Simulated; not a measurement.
# Pb2Tl4Hf2Se8, r2SCAN: a self-consistent calculation at fixed positions

Program: an electronic-structure code (development build), plane waves with its own PAW datasets. The cell is a slab in vacuum. It was generated, and needn't be a real material.

## Input

Lengths are in Å, energies in eV and positions fractional. Keys for the starting density, mixing and convergence are left out.

```yaml
crystal:
  lattice:
    - [8.67208, 0.0, 0.0]
    - [-4.338705, -8.163022, 0.0]
    - [0.0, 0.0, 15.751817]
  atoms:
    - { symbol: Pb, position: [0.597981, 0.965043, 0.049096] }
    - { symbol: Pb, position: [0.269019, 0.817171, 0.260044] }
    - { symbol: Tl, position: [0.111302, 0.441622, 0.063053] }
    - { symbol: Tl, position: [0.609161, 0.492002, 0.030828] }
    - { symbol: Tl, position: [0.76817, 0.333267, 0.261076] }
    - { symbol: Tl, position: [0.245618, 0.254809, 0.282812] }
    - { symbol: Hf, position: [0.085478, 0.987194, 0.036753] }
    - { symbol: Hf, position: [0.811769, 0.842046, 0.286311] }
    - { symbol: Se, position: [0.899538, 0.696096, 0.172787] }
    - { symbol: Se, position: [0.107838, 0.965161, 0.364155] }
    - { symbol: Se, position: [0.93254, 0.078317, 0.142975] }
    - { symbol: Se, position: [0.671088, 0.568829, 0.387686] }
    - { symbol: Se, position: [0.094507, 0.540658, 0.397675] }
    - { symbol: Se, position: [0.361604, 0.084873, 0.155644] }
    - { symbol: Se, position: [0.638258, 0.989905, 0.368466] }
    - { symbol: Se, position: [0.455268, 0.623772, 0.162631] }
kpoints:
  mp_grid: { grid: [3, 3, 1], shift: [0.0, 0.0, 0.0] }
magnetization:
  spin_polarized: false
scf:
  occupations: { method: fermi_dirac }
  lower_state_search: "off"
hamiltonian:
  pseudopotentials: { kind: paw }
  xc: r2scan
basis:
  ecutwfc: 500
```

## Result

- Free energy: -144968.1651 eV per cell, -9060.5103 eV per atom (its zero depends on the PAW datasets)
- Energy extrapolated to zero smearing: -144967.9396 eV per cell
- Valence electrons: 260
- k-points at the start of the run: 5
- Spin: not polarised

Electrons near each atom are the smooth valence density's integral over a sphere (radii in Å: Pb 1.40, Tl 1.40, Hf 1.40, Se 1.40). The spheres may overlap, only waves up to 11 Å⁻¹ are summed, and the values aren't ionic charges.

| Atom | Electrons |
|---|---|
| Pb 1 | 11.80 |
| Pb 2 | 11.86 |
| Tl 3 | 11.14 |
| Tl 4 | 11.13 |
| Tl 5 | 11.12 |
| Tl 6 | 11.20 |
| Hf 7 | 23.63 |
| Hf 8 | 23.74 |
| Se 9 | 15.04 |
| Se 10 | 15.07 |
| Se 11 | 15.09 |
| Se 12 | 14.77 |
| Se 13 | 14.64 |
| Se 14 | 14.97 |
| Se 15 | 14.83 |
| Se 16 | 14.83 |

Long-wave Fourier components of the smooth valence density, as its integral over the cell times exp(-iG·r), in electrons:

| h k l | d, Å | Re | Im |
|---|---|---|---|
| 0 0 1 | 15.752 | 39.7 | -177 |
| 0 1 0 | 8.163 | 37.8 | 34.3 |
| 0 0 2 | 7.876 | -26.5 | -7.51 |
| 1 -1 0 | 7.660 | 43.4 | -13.2 |
| 1 0 0 | 7.658 | 28.6 | 11.0 |
| 0 1 1 | 7.248 | 48.4 | -35.6 |
| 0 1 -1 | 7.248 | -7.94 | 16.9 |
| 1 -1 1 | 6.888 | 11.9 | -29.9 |
| 1 -1 -1 | 6.888 | 28.6 | 25.7 |
| 1 0 1 | 6.887 | 15.0 | -30.4 |
| 1 0 -1 | 6.887 | -8.49 | 4.72 |
| 0 1 2 | 5.668 | -18.1 | -23.5 |
| 0 1 -2 | 5.668 | 4.49 | -5.61 |
| 1 -1 2 | 5.491 | -1.44 | -5.48 |

This state isn't known to be the ground state.
